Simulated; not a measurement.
# KTi2Se2, r2SCAN with spin-orbit coupling: a self-consistent calculation at fixed positions

Program: an electronic-structure code (development build), plane waves with its own PAW datasets. The cell is a known structure type with other elements put in, at an estimated volume. It was generated, and needn't be a real material.

## Input

Lengths are in Å, energies in eV and positions fractional. Keys for the starting density, mixing and convergence are left out.

```yaml
crystal:
  lattice:
    - [0.0, 3.993471, 0.0]
    - [3.993471, 0.0, 0.0]
    - [1.996735, 1.996735, -6.85123]
  atoms:
    - { symbol: K, position: [0.0, 0.0, 0.0] }
    - { symbol: Ti, position: [0.75, 0.25, 0.5], spin: 1, spin_axis: [0.26945, 0.26945, -0.92455] }
    - { symbol: Ti, position: [0.25, 0.75, 0.5], spin: -1, spin_axis: [0.26945, 0.26945, -0.92455] }
    - { symbol: Se, position: [0.35429, 0.35429, 0.29142] }
    - { symbol: Se, position: [0.64571, 0.64571, 0.70858] }
kpoints:
  mp_grid: { grid: [5, 5, 3], shift: [0.5, 0.5, 0.0] }
magnetization:
  noncollinear: true
  spin_orbit: true
scf:
  occupations: { method: fermi_dirac }
hamiltonian:
  pseudopotentials: { kind: paw_fr }
  xc: r2scan
basis:
  ecutwfc: 500
```

## Result

- Free energy: -17503.9901 eV per cell, -3500.7980 eV per atom (its zero depends on the PAW datasets)
- Energy extrapolated to zero smearing: -17503.9336 eV per cell
- Valence electrons: 65
- k-points at the start of the run: 45
- Spin: spinor wavefunctions, with every site's spin moment under 0.01 μB

Electrons near each atom are the smooth valence density's integral over a sphere (radii in Å: K 1.40, Ti 1.40, Se 1.40). The spheres may overlap, only waves up to 11 Å⁻¹ are summed, and the values aren't ionic charges.

| Atom | Electrons |
|---|---|
| K 1 | 7.83 |
| Ti 2 | 11.28 |
| Ti 3 | 11.28 |
| Se 4 | 15.39 |
| Se 5 | 15.39 |

Long-wave Fourier components of the smooth valence density, as its integral over the cell times exp(-iG·r), in electrons:

| h k l | d, Å | Re | Im |
|---|---|---|---|
| 0 0 1 | 6.851 | -21.3 | 0.00 |
| 0 1 0 | 3.834 | -9.16 | 0.00 |
| 1 0 0 | 3.834 | -9.16 | 0.00 |
| 0 1 1 | 3.834 | -9.16 | 0.00 |
| 1 0 1 | 3.834 | -9.16 | 0.00 |
| 0 0 2 | 3.426 | 1.30 | 0.00 |
| 0 1 -1 | 3.006 | 25.1 | 0.00 |
| 1 0 -1 | 3.006 | 25.1 | 0.00 |
| 0 1 2 | 3.006 | 25.1 | 0.00 |
| 1 0 2 | 3.006 | 25.1 | 0.00 |
| 1 -1 0 | 2.824 | 12.0 | 0.00 |
| 1 1 1 | 2.824 | 12.0 | 0.00 |
| 1 1 0 | 2.611 | 12.3 | 0.00 |
| 1 -1 1 | 2.611 | 12.3 | 0.00 |

This state isn't known to be the ground state.
